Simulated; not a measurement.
# Yb2Os4Si4, a composed functional: a self-consistent calculation at fixed positions

Program: an electronic-structure code (development build), plane waves with its own PAW datasets. The cell is strained, with displaced atoms. It was generated, and needn't be a real material.

## Input

Lengths are in Å, energies in eV and positions fractional. Keys for the starting density, mixing and convergence are left out.

```yaml
crystal:
  lattice:
    - [-2.138972, 2.042125, 4.737155]
    - [4.066645, -0.024598, -0.0799]
    - [2.089777, 6.16239, -4.773622]
  atoms:
    - { symbol: Yb, position: [0.992298, 0.984347, 0.99826] }
    - { symbol: Yb, position: [0.503535, 0.990324, 0.505148] }
    - { symbol: Os, position: [0.12787, 0.2342, 0.632904] }
    - { symbol: Os, position: [0.622826, 0.253625, 0.122454] }
    - { symbol: Os, position: [0.385674, 0.747524, 0.878528] }
    - { symbol: Os, position: [0.877317, 0.758858, 0.37576] }
    - { symbol: Si, position: [0.067764, 0.376262, 0.303545] }
    - { symbol: Si, position: [0.571749, 0.383362, 0.813644] }
    - { symbol: Si, position: [0.435937, 0.630808, 0.195548] }
    - { symbol: Si, position: [0.940077, 0.620144, 0.689161] }
kpoints:
  mp_grid: { grid: [4, 5, 3], shift: [0.5, 0.0, 0.5] }
magnetization:
  spin_polarized: false
scf:
  occupations: { method: fermi_dirac }
  lower_state_search: "off"
hamiltonian:
  pseudopotentials: { kind: paw }
  xc:
    exchange: { pbe: { weight: 1.0, kappa: 1.057, mu: 0.2646 } }
    correlation: { pbe: { weight: 1.0, beta: 0.0437 } }
basis:
  ecutwfc: 420
```

## Result

- Free energy: -76257.3345 eV per cell, -7625.7334 eV per atom (its zero depends on the PAW datasets)
- Energy extrapolated to zero smearing: -76257.1504 eV per cell
- Valence electrons: 128
- k-points at the start of the run: 30
- Spin: not polarised

Electrons near each atom are the smooth valence density's integral over a sphere (radii in Å: Yb 1.40, Os 1.40, Si 1.40). The spheres may overlap, only waves up to 11 Å⁻¹ are summed, and the values aren't ionic charges.

| Atom | Electrons |
|---|---|
| Yb 1 | 22.16 |
| Yb 2 | 22.13 |
| Os 3 | 15.26 |
| Os 4 | 15.29 |
| Os 5 | 15.28 |
| Os 6 | 15.26 |
| Si 7 | 4.29 |
| Si 8 | 4.42 |
| Si 9 | 4.37 |
| Si 10 | 4.40 |

Long-wave Fourier components of the smooth valence density, as its integral over the cell times exp(-iG·r), in electrons:

| h k l | d, Å | Re | Im |
|---|---|---|---|
| 0 0 1 | 7.546 | 0.95 | 1.33 |
| 1 0 0 | 4.960 | -0.71 | 1.66 |
| 1 0 -1 | 4.703 | -9.86 | 1.27 |
| 1 -1 -1 | 3.786 | 31.2 | -2.06 |
| 0 0 2 | 3.773 | 31.3 | -0.71 |
| 1 0 1 | 3.747 | 30.9 | 0.25 |
| 0 1 0 | 3.678 | 32.7 | 3.05 |
| 1 -1 0 | 3.614 | 2.04 | 0.38 |
| 0 1 1 | 3.533 | -0.96 | 1.32 |
| 1 0 -2 | 3.432 | -0.61 | 0.90 |
| 1 -1 -2 | 3.193 | 0.75 | -1.79 |
| 0 1 -1 | 3.118 | -1.82 | -0.83 |
| 1 -1 1 | 2.905 | 1.09 | -0.91 |
| 0 1 2 | 2.869 | 0.99 | 2.51 |

This state isn't known to be the ground state.
